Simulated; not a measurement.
# KPb3Ta, HSE06 with spin-orbit coupling: a self-consistent calculation at fixed positions

Program: an electronic-structure code (development build), plane waves with its own PAW datasets. The cell is a known structure type with other elements put in, at an estimated volume. It was generated, and needn't be a real material.

## Input

Lengths are in Å, energies in eV and positions fractional. Keys for the starting density, mixing and convergence are left out.

```yaml
crystal:
  lattice:
    - [4.948431, 0.0, 0.0]
    - [0.0, 4.948431, 0.0]
    - [0.0, 0.0, 4.948431]
  atoms:
    - { symbol: K, position: [0.5, 0.5, 0.5] }
    - { symbol: Pb, position: [0.5, 0.0, 0.0] }
    - { symbol: Pb, position: [0.0, 0.5, 0.0] }
    - { symbol: Pb, position: [0.0, 0.0, 0.5] }
    - { symbol: Ta, position: [0.0, 0.0, 0.0] }
kpoints:
  mp_grid: { grid: [2, 2, 2], shift: [0, 0, 0] }
magnetization:
  noncollinear: true
  spin_orbit: true
scf:
  occupations: { method: gaussian, width: 0.2324 }
hamiltonian:
  pseudopotentials: { kind: paw_fr }
  xc: hse06
basis:
  ecutwfc: 420
```

## Result

The hybrid ran on the mesh above. Its free energy and density were then corrected to a 4×4×4 mesh, by adding the change that a PBE run showed between the two meshes.

- Free energy: -47234.2108 eV per cell, -9446.8422 eV per atom (its zero depends on the PAW datasets)
- Valence electrons: 64
- k-points at the start of the run: 4
- Spin: spinor wavefunctions, with every site's spin moment under 0.01 μB

Electrons near each atom are the smooth valence density's integral over a sphere (radii in Å: K 1.40, Pb 1.40, Ta 1.40). The spheres may overlap, only waves up to 11 Å⁻¹ are summed, and the values aren't ionic charges.

| Atom | Electrons |
|---|---|
| K 1 | 7.89 |
| Pb 2 | 12.50 |
| Pb 3 | 12.50 |
| Pb 4 | 12.50 |
| Ta 5 | 12.17 |

Long-wave Fourier components of the smooth valence density, as its integral over the cell times exp(-iG·r), in electrons:

| h k l | d, Å | Re | Im |
|---|---|---|---|
| 0 0 1 | 4.948 | 14.0 | 0.00 |
| 0 1 0 | 4.948 | 14.0 | 0.00 |
| 1 0 0 | 4.948 | 14.0 | 0.00 |
| 0 1 1 | 3.499 | 4.88 | 0.00 |
| 0 1 -1 | 3.499 | 4.88 | 0.00 |
| 1 0 1 | 3.499 | 4.88 | 0.00 |
| 1 0 -1 | 3.499 | 4.88 | 0.00 |
| 1 1 0 | 3.499 | 4.88 | 0.00 |
| 1 -1 0 | 3.499 | 4.88 | 0.00 |
| 1 1 1 | 2.857 | -20.0 | 0.00 |
| 1 1 -1 | 2.857 | -20.0 | 0.00 |
| 1 -1 1 | 2.857 | -20.0 | 0.00 |
| 1 -1 -1 | 2.857 | -20.0 | 0.00 |
| 0 0 2 | 2.474 | 26.8 | 0.00 |

This state isn't known to be the ground state.
